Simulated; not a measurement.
# Al2HgS4, r2SCAN with spin-orbit coupling: a self-consistent calculation at fixed positions

Program: an electronic-structure code (development build), plane waves with its own PAW datasets. The cell is strained, with displaced atoms. It was generated, and needn't be a real material. It carries a charge of +1 e.

## Input

Lengths are in Å, energies in eV and positions fractional. Keys for the starting density, mixing and convergence are left out.

```yaml
crystal:
  lattice:
    - [0.013594, 5.443197, 0.076464]
    - [5.499395, 0.013594, -0.016581]
    - [2.771993, 2.656919, -5.162233]
  atoms:
    - { symbol: Al, position: [0.536933, 0.509498, 0.976377] }
    - { symbol: Hg, position: [0.987674, 0.006507, 0.002644] }
    - { symbol: Al, position: [0.75665, 0.205018, 0.524447] }
    - { symbol: S, position: [0.392062, 0.439864, 0.696279] }
    - { symbol: S, position: [0.575987, 0.098289, 0.288903] }
    - { symbol: S, position: [0.889674, 0.853451, 0.728833] }
    - { symbol: S, position: [0.149883, 0.580831, 0.293565] }
kpoints:
  mp_grid: { grid: [4, 4, 4], shift: [0.0, 0.0, 0.5] }
magnetization:
  noncollinear: true
  spin_orbit: true
scf:
  occupations: { method: gaussian, width: 0.1588 }
hamiltonian:
  pseudopotentials: { kind: paw_fr }
  xc: r2scan
total_charge: 1
basis:
  ecutwfc: 500
```

## Result

- Free energy: -18516.3158 eV per cell, -2645.1880 eV per atom (its zero depends on the PAW datasets)
- Energy extrapolated to zero smearing: -18516.2764 eV per cell
- Valence electrons: 49
- k-points at the start of the run: 32
- Spin: spinor wavefunctions, with every site's spin moment under 0.01 μB

Electrons near each atom are the smooth valence density's integral over a sphere (radii in Å: Al 1.40, Hg 1.40, S 1.32). The spheres may overlap, only waves up to 11 Å⁻¹ are summed, and the values aren't ionic charges.

| Atom | Electrons |
|---|---|
| Al 1 | 2.15 |
| Hg 2 | 18.53 |
| Al 3 | 2.18 |
| S 4 | 5.16 |
| S 5 | 5.29 |
| S 6 | 5.50 |
| S 7 | 5.16 |

Long-wave Fourier components of the smooth valence density, as the integral over the cell of the density times exp(-iG·r), in electrons:

| h k l | d, Å | Re | Im |
|---|---|---|---|
| 0 0 1 | 5.191 | 12.3 | 0.15 |
| 1 0 0 | 4.876 | 13.6 | 1.55 |
| 0 1 1 | 4.872 | 13.5 | -0.55 |
| 0 1 0 | 4.847 | 13.7 | -0.47 |
| 1 0 1 | 4.765 | 13.8 | 2.13 |
| 1 1 1 | 3.878 | 14.7 | 0.33 |
| 1 -1 0 | 3.858 | 14.8 | 3.17 |
| 1 -1 -1 | 3.133 | 13.3 | -9.31 |
| 1 1 0 | 3.130 | 13.5 | 11.0 |
| 1 1 2 | 3.084 | 13.8 | -10.6 |
| 1 -1 1 | 3.062 | 14.1 | 10.9 |
| 1 0 -1 | 2.958 | 13.5 | 0.65 |
| 0 1 2 | 2.937 | 12.2 | -1.45 |
| 0 1 -1 | 2.921 | 13.7 | 0.66 |

A later search on this cell and these settings reached a lower state, so the state above isn't the ground state.
